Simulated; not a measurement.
# W, PBE: a self-consistent calculation at fixed positions

Program: an electronic-structure code (development build), plane waves with its own PAW datasets. The cell matches entry 9006490 of the Crystallography Open Database, at 1.011 times its volume per atom.

## Input

Lengths are in Å, energies in eV and positions fractional. Keys for the starting density, mixing and convergence are left out.

```yaml
crystal:
  lattice:
    - [-1.594467, 1.594467, 1.594467]
    - [1.594467, -1.594467, 1.594467]
    - [1.594467, 1.594467, -1.594467]
  atoms:
    - { symbol: W, position: [0.0, 0.0, 0.0] }
kpoints:
  mp_grid: { grid: [8, 8, 8], shift: [0.5, 0.5, 0.5] }
magnetization:
  spin_polarized: false
scf:
  occupations: { method: fermi_dirac, width: 0.0367 }
  lower_state_search: "off"
hamiltonian:
  pseudopotentials: { kind: paw }
  xc: pbe
basis:
  ecutwfc: 420
```

## Result

- Free energy: -10384.8174 eV per cell, -10384.8174 eV per atom (its zero depends on the PAW datasets)
- Energy extrapolated to zero smearing: -10384.8162 eV per cell
- Valence electrons: 14
- k-points at the start of the run: 26
- Spin: not polarised

Electrons near each atom are the smooth valence density's integral over a sphere (radii in Å: W 1.40). The spheres may overlap, only waves up to 11 Å⁻¹ are summed, and the values aren't ionic charges.

| Atom | Electrons |
|---|---|
| W 1 | 12.61 |

Long-wave Fourier components of the smooth valence density, as its integral over the cell times exp(-iG·r), in electrons:

| h k l | d, Å | Re | Im |
|---|---|---|---|
| 1 0 -1 | 2.255 | 4.83 | 0.00 |
| 1 -1 0 | 2.255 | 4.83 | 0.00 |
| 0 0 1 | 2.255 | 4.83 | 0.00 |
| 0 1 0 | 2.255 | 4.83 | 0.00 |
| 0 1 -1 | 2.255 | 4.83 | 0.00 |
| 1 0 0 | 2.255 | 4.83 | 0.00 |
| 1 -1 -1 | 1.595 | 2.19 | 0.00 |
| 1 1 -1 | 1.595 | 2.19 | 0.00 |
| 1 -1 1 | 1.595 | 2.19 | 0.00 |
| 1 0 -2 | 1.302 | 1.05 | 0.00 |
| 1 -2 0 | 1.302 | 1.05 | 0.00 |
| 1 -2 1 | 1.302 | 1.05 | 0.00 |
| 2 -1 0 | 1.302 | 1.05 | 0.00 |
| 2 -1 -1 | 1.302 | 1.05 | 0.00 |

This state isn't known to be the ground state.
